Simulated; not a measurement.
# MoSr2O6Ni, PBEsol: a self-consistent calculation at fixed positions

Program: an electronic-structure code (development build), plane waves with its own PAW datasets. The cell is a known structure type with other elements put in, then strained and with its atoms displaced. It was generated, and needn't be a real material.

## Input

Lengths are in Å, energies in eV and positions fractional. Keys for the starting density, mixing and convergence are left out.

```yaml
crystal:
  lattice:
    - [-0.125935, 4.082487, 4.078279]
    - [3.878676, 0.092403, 3.859942]
    - [3.865943, 3.851417, 0.105135]
  atoms:
    - { symbol: Mo, position: [0.988722, 0.995122, 0.034492] }
    - { symbol: Sr, position: [0.233897, 0.198491, 0.312154] }
    - { symbol: Sr, position: [0.740489, 0.75116, 0.760204] }
    - { symbol: O, position: [0.740662, 0.274812, 0.248216] }
    - { symbol: O, position: [0.231573, 0.736882, 0.268933] }
    - { symbol: O, position: [0.255117, 0.767257, 0.745614] }
    - { symbol: O, position: [0.714655, 0.261659, 0.775027] }
    - { symbol: O, position: [0.238411, 0.270767, 0.775127] }
    - { symbol: O, position: [0.745432, 0.760237, 0.216495] }
    - { symbol: Ni, position: [0.46267, 0.521939, 0.545442] }
kpoints:
  mp_grid: { grid: [4, 4, 4], shift: [0.5, 0.5, 0.5] }
magnetization:
  spin_polarized: false
scf:
  occupations: { method: fermi_dirac }
hamiltonian:
  pseudopotentials: { kind: paw }
  xc: pbesol
basis:
  ecutwfc: 420
```

## Result

- Free energy: -21057.4350 eV per cell, -2105.7435 eV per atom (its zero depends on the PAW datasets)
- Energy extrapolated to zero smearing: -21057.3481 eV per cell
- Valence electrons: 88
- k-points at the start of the run: 32
- Spin: not polarised

Electrons near each atom are the smooth valence density's integral over a sphere (radii in Å: Mo 1.40, Sr 1.40, O 0.95, Ni 1.38). The spheres may overlap, only waves up to 11 Å⁻¹ are summed, and the values aren't ionic charges.

| Atom | Electrons |
|---|---|
| Mo 1 | 13.40 |
| Sr 2 | 8.13 |
| Sr 3 | 8.06 |
| O 4 | 5.65 |
| O 5 | 5.70 |
| O 6 | 5.76 |
| O 7 | 5.65 |
| O 8 | 5.67 |
| O 9 | 5.67 |
| Ni 10 | 18.69 |

Long-wave Fourier components of the smooth valence density, as its integral over the cell times exp(-iG·r), in electrons:

| h k l | d, Å | Re | Im |
|---|---|---|---|
| 1 0 0 | 4.752 | -5.34 | -2.95 |
| 1 1 1 | 4.555 | -6.86 | 1.84 |
| 0 1 0 | 4.412 | -4.46 | 2.73 |
| 0 0 1 | 4.393 | -4.98 | 2.77 |
| 0 1 1 | 3.932 | 20.6 | -7.97 |
| 1 0 1 | 3.909 | 22.3 | 0.43 |
| 1 1 0 | 3.905 | 22.6 | 0.57 |
| 2 1 1 | 2.883 | 20.7 | -1.71 |
| 1 -1 0 | 2.820 | 19.2 | 2.98 |
| 1 0 -1 | 2.809 | 17.2 | 13.5 |
| 1 2 1 | 2.735 | 18.9 | -0.10 |
| 1 1 2 | 2.727 | 16.8 | -8.27 |
| 0 1 -1 | 2.656 | 17.7 | 4.88 |
| 2 0 1 | 2.442 | -6.11 | -2.83 |

This state isn't known to be the ground state.
